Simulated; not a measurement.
# Cs2NaVCl6, PBE +U: a self-consistent calculation at fixed positions

Program: an electronic-structure code (development build), plane waves with its own PAW datasets. The cell is strained, with displaced atoms. It was generated, and needn't be a real material.

## Input

Lengths are in Å, energies in eV and positions fractional. Keys for the starting density, mixing and convergence are left out.

```yaml
crystal:
  lattice:
    - [-0.177807, 5.199057, 5.441642]
    - [5.093738, -0.065375, 5.329209]
    - [5.124884, 5.117771, -0.096521]
  atoms:
    - { symbol: Cs, position: [0.24996, 0.295831, 0.244078] }
    - { symbol: Cs, position: [0.73814, 0.742493, 0.751501] }
    - { symbol: Na, position: [0.515696, 0.549054, 0.492116] }
    - { symbol: V, position: [0.965495, 0.993997, 0.991281] }
    - { symbol: Cl, position: [0.222175, 0.799997, 0.751399] }
    - { symbol: Cl, position: [0.829236, 0.229563, 0.746784] }
    - { symbol: Cl, position: [0.772436, 0.230066, 0.252548] }
    - { symbol: Cl, position: [0.272795, 0.779494, 0.187163] }
    - { symbol: Cl, position: [0.834208, 0.767527, 0.221976] }
    - { symbol: Cl, position: [0.252344, 0.215001, 0.756706] }
kpoints:
  mp_grid: { grid: [3, 3, 3], shift: [0.5, 0.0, 0.5] }
magnetization:
  spin_polarized: true
scf:
  occupations: { method: gaussian, width: 0.1146 }
hamiltonian:
  pseudopotentials: { kind: paw }
  xc: pbe
  hubbard:
    projectors: all-electron-ortho-atomic
    sites:
      - { species: V, l: d, u_eff: 3.32 }
      - { species: Cl, l: p, u_eff: 0.0 }
    v: [{ species: [V, Cl], l: [d, p], v: 1.24, r_cut: 2.413 }]
basis:
  ecutwfc: 420
```

## Result

- Free energy: -22231.0945 eV per cell, -2223.1094 eV per atom (its zero depends on the PAW datasets)
- Energy extrapolated to zero smearing: -22231.0945 eV per cell
- Valence electrons: 82
- k-points at the start of the run: 14
- Spin: collinear
- Total spin moment of the cell: about 2.0 μB

Electrons near each atom are the smooth valence density's integral over a sphere (radii in Å: Cs 1.40, Na 1.40, V 1.40, Cl 1.28). The spheres may overlap, only waves up to 11 Å⁻¹ are summed, and the values aren't ionic charges. The spin moments are the program's own, from other spheres that don't overlap.

| Atom | Electrons | Spin moment, μB |
|---|---|---|
| Cs 1 | 6.69 | 0.00 |
| Cs 2 | 6.69 | 0.00 |
| Na 3 | 8.18 | 0.00 |
| V 4 | 12.68 | 1.49 |
| Cl 5 | 6.29 | 0.01 |
| Cl 6 | 6.38 | 0.00 |
| Cl 7 | 6.22 | 0.00 |
| Cl 8 | 6.22 | -0.01 |
| Cl 9 | 6.43 | 0.01 |
| Cl 10 | 6.21 | -0.02 |

Long-wave Fourier components of the smooth valence density, as the integral over the cell of the density times exp(-iG·r), in electrons:

| h k l | d, Å | Re | Im |
|---|---|---|---|
| 1 0 0 | 6.229 | 9.40 | 1.41 |
| 0 0 1 | 6.098 | 7.02 | 0.74 |
| 0 1 0 | 6.059 | 7.89 | 2.80 |
| 1 1 1 | 5.954 | 12.2 | 4.62 |
| 1 1 0 | 5.431 | 17.9 | -1.90 |
| 0 1 1 | 5.194 | 17.6 | 4.86 |
| 1 0 1 | 5.189 | 17.9 | 0.91 |
| 1 0 -1 | 3.829 | 15.9 | -1.35 |
| 2 1 1 | 3.756 | 17.4 | 7.70 |
| 0 1 -1 | 3.748 | 16.2 | -2.40 |
| 1 -1 0 | 3.724 | 16.4 | 3.17 |
| 1 2 1 | 3.682 | 14.5 | -1.82 |
| 1 1 2 | 3.620 | 15.2 | 0.46 |
| 2 1 0 | 3.295 | 1.07 | 8.70 |

This state isn't known to be the ground state.
